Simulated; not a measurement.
# Fe5V, r2SCAN with spin-orbit coupling: a self-consistent calculation at fixed positions

Program: an electronic-structure code (development build), plane waves with its own PAW datasets. The cell is a known structure type with other elements put in, at an estimated volume. It was generated, and needn't be a real material.

## Input

Lengths are in Å, energies in eV and positions fractional. Keys for the starting density, mixing and convergence are left out.

```yaml
crystal:
  lattice:
    - [2.28449, 3.956849, 0.0]
    - [-2.28449, 3.956849, 0.0]
    - [0.0, 0.0, 3.809047]
  atoms:
    - { symbol: Fe, position: [0.5, 0.5, 0.5] }
    - { symbol: Fe, position: [0.5, 0.0, 0.5] }
    - { symbol: Fe, position: [0.0, 0.5, 0.5] }
    - { symbol: V, position: [0.0, 0.0, 0.0] }
    - { symbol: Fe, position: [0.3333, 0.3334, 0.0] }
    - { symbol: Fe, position: [0.6666, 0.6667, 0.0] }
kpoints:
  mp_grid: { grid: [5, 5, 5], shift: [0.0, 0.0, 0.0] }
magnetization:
  noncollinear: true
  spin_orbit: true
scf:
  occupations: { method: gaussian, width: 0.1308 }
hamiltonian:
  pseudopotentials: { kind: paw_fr }
  xc: r2scan
basis:
  ecutwfc: 500
```

## Result

- Free energy: -25334.2357 eV per cell, -4222.3726 eV per atom (its zero depends on the PAW datasets)
- Energy extrapolated to zero smearing: -25334.1667 eV per cell
- Valence electrons: 93
- k-points at the start of the run: 27
- Spin: spinor wavefunctions, with every site's spin moment under 0.01 μB

Electrons near each atom are the smooth valence density's integral over a sphere (radii in Å: Fe 1.40, V 1.40). The spheres may overlap, only waves up to 11 Å⁻¹ are summed, and the values aren't ionic charges.

| Atom | Electrons |
|---|---|
| Fe 1 | 16.56 |
| Fe 2 | 16.56 |
| Fe 3 | 16.56 |
| V 4 | 12.00 |
| Fe 5 | 16.47 |
| Fe 6 | 16.47 |

Long-wave Fourier components of the smooth valence density, as its integral over the cell times exp(-iG·r), in electrons:

| h k l | d, Å | Re | Im |
|---|---|---|---|
| 0 1 0 | 3.957 | -16.3 | 0.00 |
| 1 0 0 | 3.957 | -16.3 | 0.00 |
| 1 1 0 | 3.957 | -16.3 | 0.00 |
| 0 0 1 | 3.809 | -3.19 | 0.00 |
| 0 1 1 | 2.744 | 7.70 | 0.00 |
| 0 1 -1 | 2.744 | 7.70 | 0.00 |
| 1 0 1 | 2.744 | 7.70 | 0.00 |
| 1 0 -1 | 2.744 | 7.70 | 0.00 |
| 1 1 1 | 2.744 | 7.71 | 0.00 |
| 1 1 -1 | 2.744 | 7.71 | 0.00 |
| 1 -1 0 | 2.284 | 15.9 | 0.01 |
| 1 2 0 | 2.284 | 15.9 | -0.01 |
| 2 1 0 | 2.284 | 15.9 | 0.01 |
| 0 2 0 | 1.978 | 22.0 | 0.01 |

A later search on this cell and these settings reached a lower state, so the state above isn't the ground state.
